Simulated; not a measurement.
# O8Ag6As2, a composed functional: a self-consistent calculation at fixed positions

Program: an electronic-structure code (development build), plane waves with its own PAW datasets. The cell is a slab in vacuum. It was generated, and needn't be a real material.

## Input

Lengths are in Å, energies in eV and positions fractional. Keys for the starting density, mixing and convergence are left out.

```yaml
crystal:
  lattice:
    - [8.593685, 0.0, 0.0]
    - [-0.175256, 6.205068, 0.0]
    - [0.0, 0.0, 11.565552]
  atoms:
    - { symbol: O, position: [0.944055, 0.35245, 0.324051] }
    - { symbol: O, position: [0.08912, 0.156152, 0.049902] }
    - { symbol: O, position: [0.424361, 0.360231, 0.164093] }
    - { symbol: O, position: [0.776628, 0.146894, 0.049596] }
    - { symbol: O, position: [0.587681, 0.636201, 0.036031] }
    - { symbol: O, position: [0.426627, 0.818389, 0.30433] }
    - { symbol: O, position: [0.314883, 0.67142, 0.041381] }
    - { symbol: O, position: [0.939752, 0.841387, 0.151346] }
    - { symbol: Ag, position: [0.848452, 0.989763, 0.340184] }
    - { symbol: Ag, position: [0.571357, 0.50012, 0.327342] }
    - { symbol: Ag, position: [0.571588, 0.984817, 0.157273] }
    - { symbol: Ag, position: [0.81812, 0.509051, 0.135951] }
    - { symbol: Ag, position: [0.194076, 0.22405, 0.264401] }
    - { symbol: Ag, position: [0.192361, 0.719048, 0.243256] }
    - { symbol: As, position: [0.936121, 0.00377, 0.041278] }
    - { symbol: As, position: [0.44547, 0.50278, 0.035277] }
kpoints:
  mp_grid: { grid: [2, 3, 1], shift: [0.5, 0.5, 0.0] }
magnetization:
  spin_polarized: false
scf:
  occupations: { method: fermi_dirac, width: 0.0191 }
  lower_state_search: "off"
hamiltonian:
  pseudopotentials: { kind: paw }
  xc: { exchange: { rpw86: 0.44, slater: 0.56 }, correlation: pbe }
basis:
  ecutwfc: 420
```

## Result

- Free energy: -59092.3857 eV per cell, -3693.2741 eV per atom (its zero depends on the PAW datasets)
- Energy extrapolated to zero smearing: -59092.3857 eV per cell
- Valence electrons: 192
- k-points at the start of the run: 3
- Spin: not polarised

Electrons near each atom are the smooth valence density's integral over a sphere (radii in Å: O 0.95, Ag 1.40, As 1.40). The spheres may overlap, only waves up to 11 Å⁻¹ are summed, and the values aren't ionic charges.

| Atom | Electrons |
|---|---|
| O 1 | 5.27 |
| O 2 | 5.71 |
| O 3 | 5.60 |
| O 4 | 5.67 |
| O 5 | 6.02 |
| O 6 | 5.34 |
| O 7 | 5.79 |
| O 8 | 5.74 |
| Ag 9 | 17.73 |
| Ag 10 | 17.74 |
| Ag 11 | 17.76 |
| Ag 12 | 17.77 |
| Ag 13 | 17.74 |
| Ag 14 | 17.77 |
| As 15 | 16.70 |
| As 16 | 17.49 |

Long-wave Fourier components of the smooth valence density, as the integral over the cell of the density times exp(-iG·r), in electrons:

| h k l | d, Å | Re | Im |
|---|---|---|---|
| 0 0 1 | 11.566 | 55.6 | -132 |
| 1 0 0 | 8.590 | -3.08 | 12.7 |
| 1 0 1 | 6.896 | -0.66 | 5.44 |
| 1 0 -1 | 6.896 | -7.98 | 4.56 |
| 0 1 0 | 6.205 | -2.04 | 4.57 |
| 0 0 2 | 5.783 | -28.8 | -27.4 |
| 0 1 1 | 5.468 | 0.45 | 4.42 |
| 0 1 -1 | 5.468 | -5.86 | 3.66 |
| 1 -1 0 | 5.099 | 31.5 | 22.2 |
| 1 1 0 | 4.964 | 35.3 | -1.07 |
| 1 0 2 | 4.797 | 2.37 | 20.5 |
| 1 0 -2 | 4.797 | -8.08 | 13.7 |
| 1 -1 1 | 4.666 | 15.5 | -4.87 |
| 1 -1 -1 | 4.666 | 0.69 | 17.4 |

This state isn't known to be the ground state.
